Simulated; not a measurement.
# Fe4La4O8, r2SCAN: a self-consistent calculation at fixed positions

Program: an electronic-structure code (development build), plane waves with its own PAW datasets. The cell is a known structure type with other elements put in, then strained and with its atoms displaced. It was generated, and needn't be a real material.

## Input

Lengths are in Å, energies in eV and positions fractional. Keys for the starting density, mixing and convergence are left out.

```yaml
crystal:
  lattice:
    - [6.05518, 0.006225, -0.007522]
    - [0.007832, 7.633313, -0.004083]
    - [-0.007131, -0.003077, 5.759954]
  atoms:
    - { symbol: Fe, position: [0.097536, 0.130927, 0.987696] }
    - { symbol: Fe, position: [0.938914, 0.881526, 0.460978] }
    - { symbol: Fe, position: [0.442575, 0.660595, 0.475402] }
    - { symbol: Fe, position: [0.551552, 0.357321, 0.989433] }
    - { symbol: La, position: [0.427394, 0.138714, 0.500518] }
    - { symbol: La, position: [0.565669, 0.852053, 0.993627] }
    - { symbol: La, position: [0.11326, 0.589465, 0.944199] }
    - { symbol: La, position: [0.939201, 0.364281, 0.505952] }
    - { symbol: O, position: [0.021332, 0.066975, 0.35967] }
    - { symbol: O, position: [0.958801, 0.901642, 0.850629] }
    - { symbol: O, position: [0.469317, 0.588271, 0.819356] }
    - { symbol: O, position: [0.54869, 0.400848, 0.320008] }
    - { symbol: O, position: [0.422885, 0.156557, 0.921204] }
    - { symbol: O, position: [0.641143, 0.847179, 0.424428] }
    - { symbol: O, position: [0.104827, 0.655994, 0.438239] }
    - { symbol: O, position: [0.870729, 0.323875, 0.884645] }
kpoints:
  mp_grid: { grid: [3, 3, 3], shift: [0.5, 0.0, 0.0] }
magnetization:
  spin_polarized: false
scf:
  occupations: { method: fermi_dirac }
  lower_state_search: "off"
hamiltonian:
  pseudopotentials: { kind: paw }
  xc: r2scan
basis:
  ecutwfc: 500
```

## Result

- Free energy: -47551.8647 eV per cell, -2971.9915 eV per atom (its zero depends on the PAW datasets)
- Energy extrapolated to zero smearing: -47551.5751 eV per cell
- Valence electrons: 156
- k-points at the start of the run: 14
- Spin: not polarised

Electrons near each atom are the smooth valence density's integral over a sphere (radii in Å: Fe 1.40, La 1.40, O 0.95). The spheres may overlap, only waves up to 11 Å⁻¹ are summed, and the values aren't ionic charges.

| Atom | Electrons |
|---|---|
| Fe 1 | 15.52 |
| Fe 2 | 16.90 |
| Fe 3 | 15.76 |
| Fe 4 | 16.29 |
| La 5 | 8.26 |
| La 6 | 8.24 |
| La 7 | 8.25 |
| La 8 | 8.33 |
| O 9 | 5.81 |
| O 10 | 5.57 |
| O 11 | 5.71 |
| O 12 | 5.64 |
| O 13 | 5.74 |
| O 14 | 5.72 |
| O 15 | 5.63 |
| O 16 | 5.68 |

Long-wave Fourier components of the smooth valence density, as its integral over the cell times exp(-iG·r), in electrons:

| h k l | d, Å | Re | Im |
|---|---|---|---|
| 0 1 0 | 7.633 | 2.58 | -1.32 |
| 1 0 0 | 6.055 | -3.12 | -2.52 |
| 0 0 1 | 5.760 | -1.23 | 1.69 |
| 1 1 0 | 4.749 | 24.0 | 0.89 |
| 1 -1 0 | 4.739 | 25.6 | 1.58 |
| 0 1 -1 | 4.600 | -6.39 | -27.7 |
| 0 1 1 | 4.596 | 1.00 | -35.6 |
| 1 0 -1 | 4.178 | -7.34 | -5.03 |
| 1 0 1 | 4.168 | -3.41 | -3.54 |
| 0 2 0 | 3.817 | -9.05 | 2.14 |
| 1 1 -1 | 3.669 | -3.91 | -4.74 |
| 1 -1 -1 | 3.662 | 2.22 | -7.52 |
| 1 1 1 | 3.659 | 0.57 | -9.54 |
| 1 -1 1 | 3.657 | 1.52 | -18.7 |

This state isn't known to be the ground state.
